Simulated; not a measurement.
# H2Se4, r2SCAN: a self-consistent calculation at fixed positions

Program: an electronic-structure code (development build), plane waves with its own PAW datasets. The cell is a known structure type with other elements put in, then strained and with its atoms displaced. It was generated, and needn't be a real material.

## Input

Lengths are in Å, energies in eV and positions fractional. Keys for the starting density, mixing and convergence are left out.

```yaml
crystal:
  lattice:
    - [1.591895, 2.809532, 0.000185]
    - [-1.588049, 2.807312, -0.0232]
    - [0.091922, -0.052231, 12.745737]
  atoms:
    - { symbol: H, position: [0.340058, 0.316023, 0.255646] }
    - { symbol: H, position: [0.664341, 0.653143, 0.749032] }
    - { symbol: Se, position: [0.30171, 0.309363, 0.624844] }
    - { symbol: Se, position: [0.694409, 0.628916, 0.128766] }
    - { symbol: Se, position: [0.294781, 0.323326, 0.876222] }
    - { symbol: Se, position: [0.697654, 0.641062, 0.38204] }
kpoints:
  mp_grid: { grid: [6, 6, 2], shift: [0.0, 0.0, 0.0] }
magnetization:
  spin_polarized: false
scf:
  occupations: { method: fermi_dirac }
  lower_state_search: "off"
hamiltonian:
  pseudopotentials: { kind: paw }
  xc: r2scan
basis:
  ecutwfc: 500
```

## Result

- Free energy: -21937.3497 eV per cell, -3656.2250 eV per atom (its zero depends on the PAW datasets)
- Energy extrapolated to zero smearing: -21937.2573 eV per cell
- Valence electrons: 66
- k-points at the start of the run: 40
- Spin: not polarised

Electrons near each atom are the smooth valence density's integral over a sphere (radii in Å: H 0.66, Se 1.40). The spheres may overlap, only waves up to 11 Å⁻¹ are summed, and the values aren't ionic charges.

| Atom | Electrons |
|---|---|
| H 1 | 0.43 |
| H 2 | 0.43 |
| Se 3 | 14.57 |
| Se 4 | 14.58 |
| Se 5 | 14.58 |
| Se 6 | 14.57 |

Long-wave Fourier components of the smooth valence density, as its integral over the cell times exp(-iG·r), in electrons:

| h k l | d, Å | Re | Im |
|---|---|---|---|
| 0 0 1 | 12.744 | -0.70 | 0.14 |
| 0 0 2 | 6.372 | -0.88 | 0.01 |
| 0 0 3 | 4.248 | -1.62 | -0.23 |
| 0 0 4 | 3.186 | -43.2 | 3.25 |
| 1 1 0 | 2.808 | -26.0 | -4.45 |
| 1 0 0 | 2.769 | -13.4 | -0.22 |
| 0 1 0 | 2.765 | -22.2 | -3.39 |
| 1 1 -1 | 2.747 | 22.0 | 4.13 |
| 1 1 1 | 2.738 | -19.9 | -3.44 |
| 0 1 -1 | 2.712 | -23.3 | -4.01 |
| 1 0 1 | 2.711 | 26.3 | -0.16 |
| 1 0 -1 | 2.701 | -25.6 | -1.09 |
| 0 1 1 | 2.693 | 21.9 | 3.00 |
| 1 1 -2 | 2.578 | 0.94 | 0.37 |

This state isn't known to be the ground state.
